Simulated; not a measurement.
# PdHgCl6Cs2, r2SCAN: a self-consistent calculation at fixed positions

Program: an electronic-structure code (development build), plane waves with its own PAW datasets. The cell is strained, with displaced atoms. It was generated, and needn't be a real material.

## Input

Lengths are in Å, energies in eV and positions fractional. Keys for the starting density, mixing and convergence are left out.

```yaml
crystal:
  lattice:
    - [0.103052, 7.577767, -0.15097]
    - [7.472746, 0.103052, -0.176273]
    - [3.916854, 3.950854, -5.648068]
  atoms:
    - { symbol: Pd, position: [0.031602, 0.023708, 0.965638] }
    - { symbol: Hg, position: [0.51081, 0.494827, 0.023254] }
    - { symbol: Cl, position: [0.318309, 0.317132, 0.377801] }
    - { symbol: Cl, position: [0.686717, 0.722175, 0.581289] }
    - { symbol: Cs, position: [0.719948, 0.245826, 0.533621] }
    - { symbol: Cs, position: [0.237678, 0.760693, 0.463264] }
    - { symbol: Cl, position: [0.2071, 0.201512, 0.998037] }
    - { symbol: Cl, position: [0.191035, 0.729101, 0.008423] }
    - { symbol: Cl, position: [0.80195, 0.815643, 0.953044] }
    - { symbol: Cl, position: [0.782193, 0.209041, 0.980188] }
kpoints:
  mp_grid: { grid: [3, 3, 4], shift: [0.0, 0.5, 0.0] }
magnetization:
  spin_polarized: false
scf:
  occupations: { method: fermi_dirac, width: 0.015 }
  lower_state_search: "off"
hamiltonian:
  pseudopotentials: { kind: paw }
  xc: r2scan
basis:
  ecutwfc: 500
```

## Result

- Free energy: -38698.2613 eV per cell, -3869.8261 eV per atom (its zero depends on the PAW datasets)
- Energy extrapolated to zero smearing: -38698.2613 eV per cell
- Valence electrons: 98
- k-points at the start of the run: 19
- Spin: not polarised

Electrons near each atom are the smooth valence density's integral over a sphere (radii in Å: Pd 1.40, Hg 1.40, Cl 1.28, Cs 1.40). The spheres may overlap, only waves up to 11 Å⁻¹ are summed, and the values aren't ionic charges.

| Atom | Electrons |
|---|---|
| Pd 1 | 17.46 |
| Hg 2 | 18.99 |
| Cl 3 | 6.76 |
| Cl 4 | 6.19 |
| Cs 5 | 6.67 |
| Cs 6 | 6.67 |
| Cl 7 | 6.40 |
| Cl 8 | 6.21 |
| Cl 9 | 6.23 |
| Cl 10 | 6.26 |

Long-wave Fourier components of the smooth valence density, as its integral over the cell times exp(-iG·r), in electrons:

| h k l | d, Å | Re | Im |
|---|---|---|---|
| 1 0 1 | 6.345 | -1.74 | 3.83 |
| 0 1 1 | 6.306 | 1.21 | 3.68 |
| 1 0 0 | 6.117 | -0.38 | -1.72 |
| 0 1 0 | 6.040 | 0.40 | -2.47 |
| 0 0 1 | 5.477 | 33.5 | 1.77 |
| 1 1 1 | 5.386 | 32.1 | -3.87 |
| 1 -1 0 | 5.248 | 31.9 | -1.60 |
| 1 1 2 | 3.963 | 28.6 | -2.21 |
| 1 -1 -1 | 3.800 | 30.1 | -1.45 |
| 2 0 1 | 3.786 | 28.2 | -5.72 |
| 1 -1 1 | 3.779 | 27.9 | 0.47 |
| 0 2 1 | 3.732 | 29.3 | -7.60 |
| 1 1 0 | 3.728 | 29.9 | -0.13 |
| 0 1 2 | 3.341 | 5.28 | 8.54 |

This state isn't known to be the ground state.
